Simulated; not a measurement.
# ThPt2Si2, r2SCAN: a self-consistent calculation at fixed positions

Program: an electronic-structure code (development build), plane waves with its own PAW datasets. The cell is a known structure type with other elements put in, then strained and with its atoms displaced. It was generated, and needn't be a real material.

## Input

Lengths are in Å, energies in eV and positions fractional. Keys for the starting density, mixing and convergence are left out.

```yaml
crystal:
  lattice:
    - [-0.082885, 4.174254, 0.023165]
    - [4.146533, -0.082885, 0.056668]
    - [1.959466, 2.016105, -5.003319]
  atoms:
    - { symbol: Th, position: [0.979975, 0.044835, 0.991603] }
    - { symbol: Pt, position: [0.748715, 0.273798, 0.49312] }
    - { symbol: Pt, position: [0.221208, 0.757617, 0.497352] }
    - { symbol: Si, position: [0.433722, 0.371676, 0.234143] }
    - { symbol: Si, position: [0.616762, 0.594909, 0.754673] }
kpoints:
  mp_grid: { grid: [5, 5, 4], shift: [0.5, 0.5, 0.5] }
magnetization:
  spin_polarized: false
scf:
  occupations: { method: fermi_dirac }
  lower_state_search: "off"
hamiltonian:
  pseudopotentials: { kind: paw }
  xc: r2scan
basis:
  ecutwfc: 500
```

## Result

- Free energy: -39600.8601 eV per cell, -7920.1720 eV per atom (its zero depends on the PAW datasets)
- Energy extrapolated to zero smearing: -39600.8147 eV per cell
- Valence electrons: 56
- k-points at the start of the run: 50
- Spin: not polarised

Electrons near each atom are the smooth valence density's integral over a sphere (radii in Å: Th 1.40, Pt 1.40, Si 1.40). The spheres may overlap, only waves up to 11 Å⁻¹ are summed, and the values aren't ionic charges.

| Atom | Electrons |
|---|---|
| Th 1 | 8.56 |
| Pt 2 | 17.41 |
| Pt 3 | 17.31 |
| Si 4 | 3.98 |
| Si 5 | 4.00 |

Long-wave Fourier components of the smooth valence density, as its integral over the cell times exp(-iG·r), in electrons:

| h k l | d, Å | Re | Im |
|---|---|---|---|
| 0 0 1 | 5.042 | -21.7 | -0.47 |
| 1 0 0 | 3.872 | 4.90 | 1.48 |
| 0 1 0 | 3.871 | 1.36 | -1.84 |
| 1 0 1 | 3.838 | 1.55 | 1.09 |
| 0 1 1 | 3.794 | 3.98 | -1.76 |
| 1 -1 0 | 3.000 | -15.9 | -3.35 |
| 1 1 1 | 2.882 | -15.6 | -0.94 |
| 0 1 -1 | 2.647 | 4.65 | -1.04 |
| 1 0 -1 | 2.633 | 1.47 | -0.03 |
| 1 0 2 | 2.602 | 4.64 | 0.71 |
| 1 -1 1 | 2.592 | 20.5 | 5.37 |
| 0 1 2 | 2.575 | 2.87 | -0.31 |
| 1 -1 -1 | 2.565 | 20.8 | 3.84 |
| 1 1 0 | 2.533 | 20.8 | -0.46 |

This state isn't known to be the ground state.
